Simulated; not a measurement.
# Cl5Ho, a composed functional: a self-consistent calculation at fixed positions

Program: an electronic-structure code (development build), plane waves with its own PAW datasets. The cell is a known structure type with other elements put in, at an estimated volume. It was generated, and needn't be a real material.

## Input

Lengths are in Å, energies in eV and positions fractional. Keys for the starting density, mixing and convergence are left out.

```yaml
crystal:
  lattice:
    - [6.227566, 0.0, 0.0]
    - [-3.113783, 5.393236, 0.0]
    - [0.0, 0.0, 5.00842]
  atoms:
    - { symbol: Cl, position: [0.5, 0.0, 0.5] }
    - { symbol: Cl, position: [0.5, 0.5, 0.5] }
    - { symbol: Cl, position: [0.0, 0.5, 0.5] }
    - { symbol: Cl, position: [0.3333, 0.6667, 0.0] }
    - { symbol: Cl, position: [0.6666, 0.3333, 0.0] }
    - { symbol: Ho, position: [0.0, 0.0, 0.0] }
kpoints:
  mp_grid: { grid: [4, 4, 4], shift: [0.0, 0.0, 0.5] }
magnetization:
  spin_polarized: false
scf:
  occupations: { method: fermi_dirac }
  lower_state_search: "off"
hamiltonian:
  pseudopotentials: { kind: paw }
  xc: { exchange: rpbe, correlation: vwn5 }
basis:
  ecutwfc: 420
```

## Result

- Free energy: -16917.2343 eV per cell, -2819.5391 eV per atom (its zero depends on the PAW datasets)
- Energy extrapolated to zero smearing: -16916.7473 eV per cell
- Valence electrons: 56
- k-points at the start of the run: 14
- Spin: not polarised

Electrons near each atom are the smooth valence density's integral over a sphere (radii in Å: Cl 1.28, Ho 1.40). The spheres may overlap, only waves up to 11 Å⁻¹ are summed, and the values aren't ionic charges.

| Atom | Electrons |
|---|---|
| Cl 1 | 6.05 |
| Cl 2 | 6.04 |
| Cl 3 | 6.04 |
| Cl 4 | 6.08 |
| Cl 5 | 6.08 |
| Ho 6 | 18.64 |

Long-wave Fourier components of the smooth valence density, as its integral over the cell times exp(-iG·r), in electrons:

| h k l | d, Å | Re | Im |
|---|---|---|---|
| 0 1 0 | 5.393 | 5.90 | 0.00 |
| 1 0 0 | 5.393 | 5.89 | 0.00 |
| 1 -1 0 | 5.393 | 5.89 | 0.00 |
| 0 0 1 | 5.008 | 11.7 | 0.00 |
| 0 1 1 | 3.670 | 15.2 | 0.00 |
| 0 1 -1 | 3.670 | 15.2 | 0.00 |
| 1 0 1 | 3.670 | 15.2 | 0.00 |
| 1 0 -1 | 3.670 | 15.2 | 0.00 |
| 1 -1 1 | 3.670 | 15.2 | 0.00 |
| 1 -1 -1 | 3.670 | 15.2 | 0.00 |
| 1 1 0 | 3.114 | 17.4 | 0.00 |
| 1 -2 0 | 3.114 | 17.4 | 0.00 |
| 2 -1 0 | 3.114 | 17.4 | 0.00 |
| 0 2 0 | 2.697 | 18.6 | 0.00 |

This state isn't known to be the ground state.
